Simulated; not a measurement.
# I2Br2O2, r2SCAN with spin-orbit coupling: a self-consistent calculation at fixed positions

Program: an electronic-structure code (development build), plane waves with its own PAW datasets. The cell is a known structure type with other elements put in, at an estimated volume. It was generated, and needn't be a real material.

## Input

Lengths are in Å, energies in eV and positions fractional. Keys for the starting density, mixing and convergence are left out.

```yaml
crystal:
  lattice:
    - [4.232834, 0.0, 0.0]
    - [0.0, 4.232834, 0.0]
    - [0.0, 0.0, 8.125511]
  atoms:
    - { symbol: I, position: [0.0, 0.5, 0.1789] }
    - { symbol: I, position: [0.5, 0.0, 0.8211] }
    - { symbol: Br, position: [0.0, 0.5, 0.6183] }
    - { symbol: Br, position: [0.5, 0.0, 0.3817] }
    - { symbol: O, position: [0.0, 0.0, 0.0] }
    - { symbol: O, position: [0.5, 0.5, 0.0] }
kpoints:
  mp_grid: { grid: [4, 4, 3], shift: [0.5, 0.5, 0.5] }
magnetization:
  noncollinear: true
  spin_orbit: true
scf:
  occupations: { method: fermi_dirac }
hamiltonian:
  pseudopotentials: { kind: paw_fr }
  xc: r2scan
basis:
  ecutwfc: 500
```

## Result

- Free energy: -21738.8389 eV per cell, -3623.1398 eV per atom (its zero depends on the PAW datasets)
- Energy extrapolated to zero smearing: -21738.7585 eV per cell
- Valence electrons: 60
- k-points at the start of the run: 6
- Spin: spinor wavefunctions, with every site's spin moment under 0.01 μB

Electrons near each atom are the smooth valence density's integral over a sphere (radii in Å: I 1.40, Br 1.40, O 0.95). The spheres may overlap, only waves up to 11 Å⁻¹ are summed, and the values aren't ionic charges.

| Atom | Electrons |
|---|---|
| I 1 | 14.62 |
| I 2 | 14.62 |
| Br 3 | 5.91 |
| Br 4 | 5.91 |
| O 5 | 5.34 |
| O 6 | 5.34 |

Long-wave Fourier components of the smooth valence density, as its integral over the cell times exp(-iG·r), in electrons:

| h k l | d, Å | Re | Im |
|---|---|---|---|
| 0 0 1 | 8.126 | 15.8 | 0.00 |
| 0 0 2 | 4.063 | -4.46 | 0.00 |
| 0 1 1 | 3.754 | 0.00 | 15.7 |
| 0 1 -1 | 3.754 | 0.00 | -15.7 |
| 1 0 1 | 3.754 | 0.00 | -15.7 |
| 1 0 -1 | 3.754 | 0.00 | 15.7 |
| 1 1 0 | 2.993 | -16.7 | 0.00 |
| 1 -1 0 | 2.993 | -16.7 | 0.00 |
| 0 1 2 | 2.931 | 0.00 | 20.6 |
| 0 1 -2 | 2.931 | 0.00 | -20.6 |
| 1 0 2 | 2.931 | 0.00 | -20.6 |
| 1 0 -2 | 2.931 | 0.00 | 20.6 |
| 1 1 1 | 2.809 | 3.87 | 0.00 |
| 1 1 -1 | 2.809 | 3.87 | 0.00 |

A later search on this cell and these settings reached a state 4.7 meV per atom lower, so the state above isn't the ground state.
